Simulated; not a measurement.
# KTbS2, PBEsol with spin-orbit coupling: a self-consistent calculation at fixed positions

Program: an electronic-structure code (development build), plane waves with its own PAW datasets. The cell matches entry 2020011 of the Crystallography Open Database, at 1.018 times its volume per atom.

## Input

Lengths are in Å, energies in eV and positions fractional. Keys for the starting density, mixing and convergence are left out.

```yaml
crystal:
  lattice:
    - [4.076641, 0.0, 0.0]
    - [-2.03832, 3.53048, 0.0]
    - [-2.03832, 1.176827, 7.338819]
  atoms:
    - { symbol: K, position: [0.0, 0.0, 0.0] }
    - { symbol: Tb, position: [0.5, 0.5, 0.5], spin: 6, spin_axis: [-0.26448, 0.1527, 0.95223] }
    - { symbol: S, position: [0.23463, 0.76537, 0.70389] }
    - { symbol: S, position: [0.76537, 0.23463, 0.29611] }
kpoints:
  mp_grid: { grid: [5, 5, 3], shift: [0.0, 0.0, 0.5] }
magnetization:
  noncollinear: true
  spin_orbit: true
scf:
  occupations: { method: gaussian, width: 0.0569 }
hamiltonian:
  pseudopotentials: { kind: paw_fr }
  xc: pbesol
basis:
  ecutwfc: 420
```

## Result

- Free energy: -13141.3628 eV per cell, -3285.3407 eV per atom (its zero depends on the PAW datasets)
- Energy extrapolated to zero smearing: -13141.3576 eV per cell
- Valence electrons: 40
- k-points at the start of the run: 38
- Spin: spinor wavefunctions
- Total spin moment of the cell: about (-4.1, 2.4, 3.6) μB

Electrons near each atom are the smooth valence density's integral over a sphere (radii in Å: K 1.40, Tb 1.40, S 1.32). The spheres may overlap, only waves up to 11 Å⁻¹ are summed, and the values aren't ionic charges. The spin moments are the program's own, under a smooth weight round each atom that overlaps its neighbours', so an atom can show some of a neighbour's spin and they needn't add up to the total.

| Atom | Electrons | Spin moment (x, y, z), μB |
|---|---|---|
| K 1 | 7.85 | 0.00, 0.00, 0.00 |
| Tb 2 | 16.67 | -3.84, 2.22, 3.42 |
| S 3 | 5.34 | -0.02, 0.01, 0.02 |
| S 4 | 5.34 | -0.02, 0.01, 0.02 |

Long-wave Fourier components of the smooth valence density, as its integral over the cell times exp(-iG·r), in electrons:

| h k l | d, Å | Re | Im |
|---|---|---|---|
| 0 0 1 | 7.339 | -12.2 | 0.00 |
| 0 0 2 | 3.669 | 13.0 | 0.00 |
| 0 1 0 | 3.486 | -6.35 | 0.00 |
| 1 0 0 | 3.486 | -6.35 | 0.00 |
| 1 -1 -1 | 3.486 | -6.35 | 0.00 |
| 0 1 1 | 3.362 | 11.7 | 0.00 |
| 1 0 -1 | 3.362 | 11.7 | 0.00 |
| 1 -1 0 | 3.362 | 11.7 | 0.00 |
| 0 1 -1 | 2.972 | 21.3 | 0.00 |
| 1 0 1 | 2.972 | 21.3 | 0.00 |
| 1 -1 -2 | 2.972 | 21.3 | 0.00 |
| 0 1 2 | 2.754 | -3.99 | 0.00 |
| 1 0 -2 | 2.754 | -3.99 | 0.00 |
| 1 -1 1 | 2.754 | -3.99 | 0.00 |

This state isn't known to be the ground state. An open f shell has many self-consistent states, and a run often ends in a higher one.
